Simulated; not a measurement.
# Pt4Dy4Sn4, a composed functional: a self-consistent calculation at fixed positions

Program: an electronic-structure code (development build), plane waves with its own PAW datasets. The cell is a known structure type with other elements put in, at an estimated volume. It was generated, and needn't be a real material.

## Input

Lengths are in Å, energies in eV and positions fractional. Keys for the starting density, mixing and convergence are left out.

```yaml
crystal:
  lattice:
    - [7.42479, 0.0, 0.0]
    - [0.0, 4.577511, 0.0]
    - [0.0, 0.0, 7.906261]
  atoms:
    - { symbol: Pt, position: [0.7073, 0.25, 0.5897] }
    - { symbol: Pt, position: [0.7927, 0.75, 0.0897] }
    - { symbol: Pt, position: [0.2073, 0.25, 0.9103] }
    - { symbol: Pt, position: [0.2927, 0.75, 0.4103] }
    - { symbol: Dy, position: [0.4948, 0.25, 0.1921] }
    - { symbol: Dy, position: [0.0052, 0.75, 0.6921] }
    - { symbol: Dy, position: [0.9948, 0.25, 0.3079] }
    - { symbol: Dy, position: [0.5052, 0.75, 0.8079] }
    - { symbol: Sn, position: [0.8219, 0.25, 0.9212] }
    - { symbol: Sn, position: [0.6781, 0.75, 0.4212] }
    - { symbol: Sn, position: [0.3219, 0.25, 0.5788] }
    - { symbol: Sn, position: [0.1781, 0.75, 0.0788] }
kpoints:
  mp_grid: { grid: [3, 4, 3], shift: [0.0, 0.5, 0.5] }
magnetization:
  spin_polarized: false
scf:
  occupations: { method: fermi_dirac }
  lower_state_search: standard
hamiltonian:
  pseudopotentials: { kind: paw }
  xc: { exchange: r2scan, correlation: pbesol }
basis:
  ecutwfc: 500
```

## Result

- Free energy: -116904.7013 eV per cell, -9742.0584 eV per atom (its zero depends on the PAW datasets)
- Energy extrapolated to zero smearing: -116904.0743 eV per cell
- Valence electrons: 208
- k-points at the start of the run: 8
- Spin: not polarised

Electrons near each atom are the smooth valence density's integral over a sphere (radii in Å: Pt 1.40, Dy 1.40, Sn 1.40). The spheres may overlap, only waves up to 11 Å⁻¹ are summed, and the values aren't ionic charges.

| Atom | Electrons |
|---|---|
| Pt 1 | 17.12 |
| Pt 2 | 17.12 |
| Pt 3 | 17.12 |
| Pt 4 | 17.12 |
| Dy 5 | 17.78 |
| Dy 6 | 17.78 |
| Dy 7 | 17.78 |
| Dy 8 | 17.78 |
| Sn 9 | 12.46 |
| Sn 10 | 12.46 |
| Sn 11 | 12.46 |
| Sn 12 | 12.46 |

Long-wave Fourier components of the smooth valence density, as the integral over the cell of the density times exp(-iG·r), in electrons:

| h k l | d, Å | Re | Im |
|---|---|---|---|
| 1 0 1 | 5.412 | 7.58 | 0.00 |
| 1 0 -1 | 5.412 | 7.58 | 0.00 |
| 0 1 1 | 3.962 | -7.81 | 0.00 |
| 0 1 -1 | 3.962 | 7.81 | 0.00 |
| 0 0 2 | 3.953 | 0.52 | 0.00 |
| 2 0 0 | 3.712 | -11.0 | 0.00 |
| 1 1 1 | 3.495 | -11.9 | 0.00 |
| 1 1 -1 | 3.495 | -11.9 | 0.00 |
| 1 -1 1 | 3.495 | 11.9 | 0.00 |
| 1 -1 -1 | 3.495 | 11.9 | 0.00 |
| 1 0 2 | 3.489 | 14.3 | 0.00 |
| 1 0 -2 | 3.489 | -14.3 | 0.00 |
| 2 0 1 | 3.360 | 3.03 | 0.00 |
| 2 0 -1 | 3.360 | -3.03 | 0.00 |

This state isn't known to be the ground state. Spin polarisation was switched off, and a magnetic state may lie much lower.
